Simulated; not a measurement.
# Mn2Cr2F10, PBE: a self-consistent calculation at fixed positions

Program: an electronic-structure code (development build), plane waves with its own PAW datasets. The cell is strained, with displaced atoms. It was generated, and needn't be a real material.

## Input

Lengths are in Å, energies in eV and positions fractional. Keys for the starting density, mixing and convergence are left out.

```yaml
crystal:
  lattice:
    - [4.099339, 3.032434, -0.062193]
    - [4.096218, -3.028175, -0.066913]
    - [3.12887, -0.003426, -6.49418]
  atoms:
    - { symbol: Mn, position: [0.536066, 0.461124, 0.75049] }
    - { symbol: Mn, position: [0.473131, 0.541841, 0.243708] }
    - { symbol: Cr, position: [0.996655, 0.999415, 0.997387] }
    - { symbol: Cr, position: [0.991288, 0.006072, 0.497448] }
    - { symbol: F, position: [0.923477, 0.086925, 0.743495] }
    - { symbol: F, position: [0.081332, 0.918336, 0.246962] }
    - { symbol: F, position: [0.721533, 0.316108, 0.035174] }
    - { symbol: F, position: [0.698483, 0.284034, 0.464238] }
    - { symbol: F, position: [0.278263, 0.691745, 0.965531] }
    - { symbol: F, position: [0.314882, 0.706656, 0.532656] }
    - { symbol: F, position: [0.72502, 0.787586, 0.125609] }
    - { symbol: F, position: [0.196809, 0.278923, 0.37948] }
    - { symbol: F, position: [0.275583, 0.209009, 0.870627] }
    - { symbol: F, position: [0.801135, 0.73101, 0.625001] }
kpoints:
  mp_grid: { grid: [4, 4, 3], shift: [0.0, 0.0, 0.0] }
magnetization:
  spin_polarized: false
scf:
  occupations: { method: fermi_dirac }
  lower_state_search: "off"
hamiltonian:
  pseudopotentials: { kind: paw }
  xc: pbe
basis:
  ecutwfc: 420
```

## Result

- Free energy: -22633.6544 eV per cell, -1616.6896 eV per atom (its zero depends on the PAW datasets)
- Energy extrapolated to zero smearing: -22633.2907 eV per cell
- Valence electrons: 128
- k-points at the start of the run: 26
- Spin: not polarised

Electrons near each atom are the smooth valence density's integral over a sphere (radii in Å: Mn 1.40, Cr 1.40, F 0.96). The spheres may overlap, only waves up to 11 Å⁻¹ are summed, and the values aren't ionic charges.

| Atom | Electrons |
|---|---|
| Mn 1 | 14.54 |
| Mn 2 | 14.66 |
| Cr 3 | 15.43 |
| Cr 4 | 15.77 |
| F 5 | 6.81 |
| F 6 | 6.79 |
| F 7 | 6.75 |
| F 8 | 6.78 |
| F 9 | 6.75 |
| F 10 | 6.73 |
| F 11 | 6.81 |
| F 12 | 6.78 |
| F 13 | 6.79 |
| F 14 | 6.80 |

Long-wave Fourier components of the smooth valence density, as its integral over the cell times exp(-iG·r), in electrons:

| h k l | d, Å | Re | Im |
|---|---|---|---|
| 0 0 1 | 6.444 | 0.13 | 0.10 |
| 1 0 0 | 4.674 | 4.74 | 1.56 |
| 0 1 0 | 4.666 | 2.85 | -0.23 |
| 0 1 1 | 4.431 | 8.57 | 1.37 |
| 1 0 1 | 4.430 | -7.62 | -0.46 |
| 1 1 1 | 4.062 | -1.56 | -0.58 |
| 1 1 0 | 3.664 | 55.0 | -1.07 |
| 1 0 -1 | 3.357 | 1.98 | -0.61 |
| 0 1 -1 | 3.351 | -5.58 | 0.83 |
| 1 1 2 | 3.246 | 8.17 | 0.48 |
| 0 0 2 | 3.222 | 7.05 | -0.70 |
| 0 1 2 | 3.099 | 45.2 | 0.50 |
| 1 0 2 | 3.096 | 46.1 | 1.22 |
| 1 -1 0 | 3.030 | 44.6 | 1.33 |

This state isn't known to be the ground state.
